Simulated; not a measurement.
# BaMnO3, a composed functional: a self-consistent calculation at fixed positions

Program: an electronic-structure code (development build), plane waves with its own PAW datasets. The cell is a known structure type with other elements put in, at an estimated volume. It was generated, and needn't be a real material.

## Input

Lengths are in Å, energies in eV and positions fractional. Keys for the starting density, mixing and convergence are left out.

```yaml
crystal:
  lattice:
    - [3.9388436, 0.0, 0.0]
    - [0.01120415, 3.93882382, 0.0]
    - [0.01120415, 0.01117448, 3.93881393]
  atoms:
    - { symbol: Ba, position: [0.0, 0.0, 0.0] }
    - { symbol: Mn, position: [0.4845, 0.4845, 0.4845] }
    - { symbol: O, position: [0.5086, 0.5086, 0.0175] }
    - { symbol: O, position: [0.0175, 0.5086, 0.5086] }
    - { symbol: O, position: [0.5086, 0.0175, 0.5086] }
kpoints:
  mp_grid: { grid: [5, 5, 5], shift: [0.5, 0.5, 0.5] }
magnetization:
  spin_polarized: false
scf:
  occupations: { method: methfessel_paxton, width: 0.0383 }
  lower_state_search: "off"
hamiltonian:
  pseudopotentials: { kind: paw }
  xc: { exchange: { b88: 0.35, rpw86: 0.65 }, correlation: pbe }
basis:
  ecutwfc: 420
```

## Result

- Free energy: -11628.4018 eV per cell, -2325.6804 eV per atom (its zero depends on the PAW datasets)
- Energy extrapolated to zero smearing: -11628.4014 eV per cell
- Valence electrons: 43
- k-points at the start of the run: 19
- Spin: not polarised

Electrons near each atom are the smooth valence density's integral over a sphere (radii in Å: Ba 1.40, Mn 1.40, O 0.95). The spheres may overlap, only waves up to 11 Å⁻¹ are summed, and the values aren't ionic charges.

| Atom | Electrons |
|---|---|
| Ba 1 | 7.46 |
| Mn 2 | 15.52 |
| O 3 | 5.67 |
| O 4 | 5.67 |
| O 5 | 5.67 |

Long-wave Fourier components of the smooth valence density, as the integral over the cell of the density times exp(-iG·r), in electrons:

| h k l | d, Å | Re | Im |
|---|---|---|---|
| 0 1 0 | 3.939 | -11.6 | -1.16 |
| 1 0 0 | 3.939 | -11.6 | -1.16 |
| 0 0 1 | 3.939 | -11.6 | -1.16 |
| 0 1 1 | 2.789 | 8.37 | 2.86 |
| 1 0 1 | 2.789 | 8.37 | 2.86 |
| 1 1 0 | 2.789 | 8.37 | 2.86 |
| 0 1 -1 | 2.781 | 8.46 | 0.00 |
| 1 0 -1 | 2.781 | 8.46 | 0.00 |
| 1 -1 0 | 2.781 | 8.46 | 0.00 |
| 1 1 1 | 2.281 | 4.07 | -4.81 |
| 1 1 -1 | 2.272 | 3.92 | -1.62 |
| 1 -1 1 | 2.272 | 3.92 | -1.62 |
| 1 -1 -1 | 2.272 | 3.92 | 1.62 |
| 0 2 0 | 1.969 | 16.7 | 0.13 |

This state isn't known to be the ground state. Spin polarisation was switched off, and a magnetic state may lie much lower.
